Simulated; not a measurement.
# Te4CdAl2, HSE06: a self-consistent calculation at fixed positions

Program: an electronic-structure code (development build), plane waves with its own PAW datasets. The cell is strained, with displaced atoms. It was generated, and needn't be a real material.

## Input

Lengths are in Å, energies in eV and positions fractional. Keys for the starting density, mixing and convergence are left out.

```yaml
crystal:
  lattice:
    - [-0.000964, 6.037044, -0.025693]
    - [6.024313, -0.000964, 0.007253]
    - [3.004308, 3.044134, -6.12436]
  atoms:
    - { symbol: Te, position: [0.404106, 0.396224, 0.731829] }
    - { symbol: Te, position: [0.622981, 0.158191, 0.249782] }
    - { symbol: Te, position: [0.856191, 0.873755, 0.754218] }
    - { symbol: Te, position: [0.120066, 0.587803, 0.261188] }
    - { symbol: Cd, position: [0.992512, 0.978384, 0.019243] }
    - { symbol: Al, position: [0.744593, 0.236919, 0.508463] }
    - { symbol: Al, position: [0.488393, 0.504226, 0.974782] }
kpoints:
  mp_grid: { grid: [2, 2, 2], shift: [0, 0, 0] }
magnetization:
  spin_polarized: false
scf:
  occupations: { method: fermi_dirac }
hamiltonian:
  pseudopotentials: { kind: paw }
  xc: hse06
basis:
  ecutwfc: 420
```

## Result

The hybrid ran on the mesh above. Its free energy and density were then corrected to a 4×4×3 mesh, by adding the change that a PBE run showed between the two meshes.

- Free energy: -37274.5686 eV per cell, -5324.9384 eV per atom (its zero depends on the PAW datasets)
- Valence electrons: 90
- k-points at the start of the run: 8
- Spin: not polarised

Electrons near each atom are the smooth valence density's integral over a sphere (radii in Å: Te 1.40, Cd 1.40, Al 1.40). The spheres may overlap, only waves up to 11 Å⁻¹ are summed, and the values aren't ionic charges.

| Atom | Electrons |
|---|---|
| Te 1 | 14.33 |
| Te 2 | 14.27 |
| Te 3 | 14.29 |
| Te 4 | 14.29 |
| Cd 5 | 18.80 |
| Al 6 | 2.29 |
| Al 7 | 2.25 |

Long-wave Fourier components of the smooth valence density, as the integral over the cell of the density times exp(-iG·r), in electrons:

| h k l | d, Å | Re | Im |
|---|---|---|---|
| 0 0 1 | 6.115 | 15.5 | -1.86 |
| 1 0 1 | 5.432 | 13.6 | -4.32 |
| 0 1 0 | 5.409 | 10.3 | -2.02 |
| 0 1 1 | 5.399 | 12.2 | 5.20 |
| 1 0 0 | 5.395 | 13.0 | 5.45 |
| 1 -1 0 | 4.265 | 16.3 | -0.73 |
| 1 1 1 | 4.264 | 15.7 | 2.39 |
| 1 -1 1 | 3.511 | 15.0 | 39.1 |
| 1 1 2 | 3.505 | 15.4 | -42.9 |
| 1 1 0 | 3.490 | 17.3 | 44.1 |
| 1 -1 -1 | 3.486 | 16.9 | -41.5 |
| 1 0 2 | 3.392 | 14.8 | -1.80 |
| 0 1 -1 | 3.380 | 19.3 | 2.66 |
| 0 1 2 | 3.373 | 15.0 | 0.76 |

This state isn't known to be the ground state.
